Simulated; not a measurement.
# Bi2N4Th4, PBE: a self-consistent calculation at fixed positions

Program: an electronic-structure code (development build), plane waves with its own PAW datasets. The cell is strained, with displaced atoms. It was generated, and needn't be a real material.

## Input

Lengths are in Å, energies in eV and positions fractional. Keys for the starting density, mixing and convergence are left out.

```yaml
crystal:
  lattice:
    - [0.195232, 8.292578, 0.022589]
    - [4.081569, 0.097616, 0.028159]
    - [2.042535, 2.103078, -6.92899]
  atoms:
    - { symbol: Bi, position: [0.004941, 0.045267, 0.97336] }
    - { symbol: Bi, position: [0.493152, 0.952883, 0.987355] }
    - { symbol: "N", position: [0.152558, 0.7877, 0.46437] }
    - { symbol: "N", position: [0.662935, 0.781232, 0.468086] }
    - { symbol: "N", position: [0.377736, 0.27783, 0.513468] }
    - { symbol: "N", position: [0.925732, 0.175809, 0.490383] }
    - { symbol: Th, position: [0.17006, 0.37074, 0.285312] }
    - { symbol: Th, position: [0.658358, 0.358941, 0.352696] }
    - { symbol: Th, position: [0.317735, 0.631121, 0.701416] }
    - { symbol: Th, position: [0.806968, 0.638001, 0.67203] }
kpoints:
  mp_grid: { grid: [3, 5, 3], shift: [0.5, 0.5, 0.5] }
magnetization:
  spin_polarized: false
scf:
  occupations: { method: fermi_dirac }
  lower_state_search: "off"
hamiltonian:
  pseudopotentials: { kind: paw }
  xc: pbe
basis:
  ecutwfc: 420
```

## Result

- Free energy: -79274.3796 eV per cell, -7927.4380 eV per atom (its zero depends on the PAW datasets)
- Energy extrapolated to zero smearing: -79274.2649 eV per cell
- Valence electrons: 98
- k-points at the start of the run: 23
- Spin: not polarised

Electrons near each atom are the smooth valence density's integral over a sphere (radii in Å: Bi 1.40, N 1.02, Th 1.40). The spheres may overlap, only waves up to 11 Å⁻¹ are summed, and the values aren't ionic charges.

| Atom | Electrons |
|---|---|
| Bi 1 | 12.91 |
| Bi 2 | 12.93 |
| N 3 | 4.75 |
| N 4 | 5.13 |
| N 5 | 4.89 |
| N 6 | 4.87 |
| Th 7 | 8.67 |
| Th 8 | 8.81 |
| Th 9 | 8.60 |
| Th 10 | 8.70 |

Long-wave Fourier components of the smooth valence density, as the integral over the cell of the density times exp(-iG·r), in electrons:

| h k l | d, Å | Re | Im |
|---|---|---|---|
| 1 0 0 | 7.951 | -0.12 | -2.16 |
| 0 0 1 | 6.948 | -7.90 | 1.90 |
| 1 0 1 | 6.161 | -0.40 | -4.80 |
| 1 0 -1 | 4.627 | 0.75 | -2.83 |
| 2 0 0 | 3.975 | 5.47 | -2.02 |
| 2 0 1 | 3.965 | 7.52 | 1.80 |
| 0 1 0 | 3.927 | 6.69 | 0.34 |
| 0 1 1 | 3.899 | 8.72 | 1.89 |
| 1 1 1 | 3.689 | -0.92 | -5.26 |
| 1 0 2 | 3.574 | -1.74 | 3.42 |
| 1 -1 0 | 3.567 | 4.08 | 6.34 |
| 1 1 0 | 3.477 | 1.14 | -4.30 |
| 0 0 2 | 3.474 | 19.8 | 7.46 |
| 1 -1 -1 | 3.338 | -3.49 | 4.35 |

This state isn't known to be the ground state.
